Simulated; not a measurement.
# MgLiSnAg, a composed functional: a self-consistent calculation at fixed positions

Program: an electronic-structure code (development build), plane waves with its own PAW datasets. The cell is a known structure type with other elements put in, at an estimated volume, with no exact symmetry. It was generated, and needn't be a real material.

## Input

Lengths are in Å, energies in eV and positions fractional. Keys for the starting density, mixing and convergence are left out.

```yaml
crystal:
  lattice:
    - [-0.00362924, 3.35600561, 3.1741292]
    - [3.17192497, 0.09209096, 3.07840999]
    - [3.26525343, 3.35361386, -0.00123649]
  atoms:
    - { symbol: Mg, position: [0.475856, 0.455064, 0.536729] }
    - { symbol: Li, position: [0.697044, 0.766385, 0.775025] }
    - { symbol: Sn, position: [0.9588, 0.062496, 0.959466] }
    - { symbol: Ag, position: [0.195125, 0.251561, 0.278052] }
kpoints:
  mp_grid: { grid: [5, 5, 5], shift: [0.5, 0.0, 0.5] }
magnetization:
  spin_polarized: false
scf:
  occupations: { method: methfessel_paxton, width: 0.0135 }
  lower_state_search: "off"
hamiltonian:
  pseudopotentials: { kind: paw }
  xc: { exchange: { rpw86: 0.21, rpbe: 0.79 }, correlation: pbesol }
basis:
  ecutwfc: 420
```

## Result

- Free energy: -15802.2339 eV per cell, -3950.5585 eV per atom (its zero depends on the PAW datasets)
- Energy extrapolated to zero smearing: -15802.2339 eV per cell
- Valence electrons: 46
- k-points at the start of the run: 63
- Spin: not polarised

Electrons near each atom are the smooth valence density's integral over a sphere (radii in Å: Mg 1.40, Li 1.40, Sn 1.40, Ag 1.40). The spheres may overlap, only waves up to 11 Å⁻¹ are summed, and the values aren't ionic charges.

| Atom | Electrons |
|---|---|
| Mg 1 | 9.06 |
| Li 2 | 2.95 |
| Sn 3 | 12.50 |
| Ag 4 | 18.31 |

Long-wave Fourier components of the smooth valence density, as its integral over the cell times exp(-iG·r), in electrons:

| h k l | d, Å | Re | Im |
|---|---|---|---|
| 1 0 0 | 3.755 | 5.94 | -10.3 |
| 0 0 1 | 3.748 | -0.36 | -7.95 |
| 1 1 1 | 3.743 | -0.10 | 11.8 |
| 0 1 0 | 3.605 | 1.45 | -17.9 |
| 1 0 1 | 3.307 | -0.15 | 1.16 |
| 0 1 1 | 3.218 | 1.02 | 2.14 |
| 1 1 0 | 3.125 | 0.81 | -2.81 |
| 1 1 2 | 2.340 | 23.8 | 1.80 |
| 2 1 1 | 2.306 | 21.7 | 9.85 |
| 1 0 -1 | 2.278 | 21.7 | 7.95 |
| 1 -1 0 | 2.275 | 21.5 | 6.91 |
| 0 1 -1 | 2.238 | 21.1 | 1.11 |
| 1 2 1 | 2.208 | 21.9 | 2.62 |
| 2 1 2 | 2.005 | 0.78 | -4.07 |

This state isn't known to be the ground state.
